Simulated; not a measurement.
# Tl2Cl8Ba2, LDA: a self-consistent calculation at fixed positions

Program: an electronic-structure code (development build), plane waves with its own PAW datasets. The cell is a known structure type with other elements put in, at an estimated volume, with no exact symmetry. It was generated, and needn't be a real material.

## Input

Lengths are in Å, energies in eV and positions fractional. Keys for the starting density, mixing and convergence are left out.

```yaml
crystal:
  lattice:
    - [0.04330406, 7.05465453, -0.08633879]
    - [7.16170119, 0.04330406, -0.30256547]
    - [3.93893808, 3.64498301, -7.84424057]
  atoms:
    - { symbol: Tl, position: [0.371341, 0.118683, 0.754913] }
    - { symbol: Tl, position: [0.621262, 0.874636, 0.26133] }
    - { symbol: Cl, position: [0.697687, 0.365239, 0.581065] }
    - { symbol: Cl, position: [0.872623, 0.71519, 0.07973] }
    - { symbol: Cl, position: [0.220311, 0.046647, 0.577598] }
    - { symbol: Cl, position: [0.549395, 0.219365, 0.070243] }
    - { symbol: Cl, position: [0.283657, 0.636707, 0.415289] }
    - { symbol: Cl, position: [0.122309, 0.282717, 0.915512] }
    - { symbol: Cl, position: [0.793041, 0.958135, 0.417764] }
    - { symbol: Cl, position: [0.449112, 0.794068, 0.920378] }
    - { symbol: Ba, position: [0.874075, 0.632164, 0.73902] }
    - { symbol: Ba, position: [0.129389, 0.368883, 0.238728] }
kpoints:
  mp_grid: { grid: [3, 3, 3], shift: [0.5, 0.5, 0.5] }
magnetization:
  spin_polarized: false
scf:
  occupations: { method: fermi_dirac, width: 0.0237 }
  lower_state_search: "off"
hamiltonian:
  pseudopotentials: { kind: paw }
  xc: lda
basis:
  ecutwfc: 420
```

## Result

- Free energy: -42221.7891 eV per cell, -3518.4824 eV per atom (its zero depends on the PAW datasets)
- Energy extrapolated to zero smearing: -42221.7844 eV per cell
- Valence electrons: 102
- k-points at the start of the run: 14
- Spin: not polarised

Electrons near each atom are the smooth valence density's integral over a sphere (radii in Å: Tl 1.40, Cl 1.28, Ba 1.40). The spheres may overlap, only waves up to 11 Å⁻¹ are summed, and the values aren't ionic charges.

| Atom | Electrons |
|---|---|
| Tl 1 | 11.44 |
| Tl 2 | 11.40 |
| Cl 3 | 6.21 |
| Cl 4 | 6.16 |
| Cl 5 | 6.17 |
| Cl 6 | 6.20 |
| Cl 7 | 6.21 |
| Cl 8 | 6.17 |
| Cl 9 | 6.21 |
| Cl 10 | 6.24 |
| Ba 11 | 7.27 |
| Ba 12 | 7.27 |

Long-wave Fourier components of the smooth valence density, as its integral over the cell times exp(-iG·r), in electrons:

| h k l | d, Å | Re | Im |
|---|---|---|---|
| 0 0 1 | 7.627 | -0.22 | 0.15 |
| 0 1 1 | 6.692 | 7.67 | -1.06 |
| 1 0 1 | 6.461 | 8.68 | -1.21 |
| 1 0 0 | 6.344 | -8.60 | -0.64 |
| 0 1 0 | 6.264 | 9.73 | 0.15 |
| 1 1 1 | 5.045 | 0.66 | -0.84 |
| 1 -1 0 | 4.992 | -0.08 | -0.76 |
| 1 1 2 | 4.367 | 30.6 | 0.96 |
| 0 1 2 | 4.321 | -12.5 | 2.15 |
| 1 -1 -1 | 4.261 | -28.8 | 0.12 |
| 1 0 2 | 4.172 | 11.2 | -1.06 |
| 1 -1 1 | 4.097 | 29.1 | -0.26 |
| 1 0 -1 | 4.078 | -11.4 | -0.59 |
| 1 1 0 | 4.065 | -27.1 | -0.26 |

This state isn't known to be the ground state.
